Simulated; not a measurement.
# TiRb2Cl6, BLYP: a self-consistent calculation at fixed positions

Program: an electronic-structure code (development build), plane waves with its own PAW datasets. The cell is a slab in vacuum. It was generated, and needn't be a real material.

## Input

Lengths are in Å, energies in eV and positions fractional. Keys for the starting density, mixing and convergence are left out.

```yaml
crystal:
  lattice:
    - [6.875834, 0.0, 0.0]
    - [3.645518, 6.158319, 0.0]
    - [0.0, 0.0, 14.361179]
  atoms:
    - { symbol: Ti, position: [0.149377, 0.15368, 0.191991] }
    - { symbol: Rb, position: [0.490497, 0.550701, 0.297181] }
    - { symbol: Rb, position: [0.852079, 0.822292, 0.099757] }
    - { symbol: Cl, position: [0.999032, 0.496362, 0.285603] }
    - { symbol: Cl, position: [0.464063, 0.978128, 0.284508] }
    - { symbol: Cl, position: [0.378117, 0.822776, 0.123183] }
    - { symbol: Cl, position: [0.873277, 0.27711, 0.109817] }
    - { symbol: Cl, position: [0.306951, 0.314483, 0.088182] }
    - { symbol: Cl, position: [0.97689, 0.989472, 0.296759] }
kpoints:
  mp_grid: { grid: [3, 3, 1], shift: [0.0, 0.5, 0.0] }
magnetization:
  spin_polarized: false
scf:
  occupations: { method: gaussian, width: 0.103 }
hamiltonian:
  pseudopotentials: { kind: paw }
  xc: blyp
basis:
  ecutwfc: 420
```

## Result

- Free energy: -15587.6824 eV per cell, -1731.9647 eV per atom (its zero depends on the PAW datasets)
- Energy extrapolated to zero smearing: -15587.6824 eV per cell
- Valence electrons: 72
- k-points at the start of the run: 5
- Spin: not polarised

Electrons near each atom are the smooth valence density's integral over a sphere (radii in Å: Ti 1.40, Rb 1.40, Cl 1.28). The spheres may overlap, only waves up to 11 Å⁻¹ are summed, and the values aren't ionic charges.

| Atom | Electrons |
|---|---|
| Ti 1 | 11.32 |
| Rb 2 | 7.46 |
| Rb 3 | 7.44 |
| Cl 4 | 6.20 |
| Cl 5 | 6.29 |
| Cl 6 | 6.29 |
| Cl 7 | 6.39 |
| Cl 8 | 6.21 |
| Cl 9 | 6.19 |

Long-wave Fourier components of the smooth valence density, as its integral over the cell times exp(-iG·r), in electrons:

| h k l | d, Å | Re | Im |
|---|---|---|---|
| 0 0 1 | 14.361 | 19.5 | -56.7 |
| 0 0 2 | 7.181 | -24.3 | -19.1 |
| 0 1 0 | 6.158 | 7.46 | -4.77 |
| 1 1 0 | 6.089 | -4.58 | -12.5 |
| 1 0 0 | 5.917 | 6.98 | -9.00 |
| 0 1 1 | 5.660 | 0.04 | -10.4 |
| 0 1 -1 | 5.660 | 7.46 | 2.32 |
| 1 1 1 | 5.606 | -17.0 | 1.02 |
| 1 1 -1 | 5.606 | 8.08 | -4.88 |
| 1 0 1 | 5.471 | -4.24 | -8.31 |
| 1 0 -1 | 5.471 | 11.9 | 2.85 |
| 0 0 3 | 4.787 | -1.19 | 0.22 |
| 0 1 2 | 4.675 | -9.58 | -4.28 |
| 0 1 -2 | 4.675 | 2.32 | 7.89 |

This state isn't known to be the ground state.
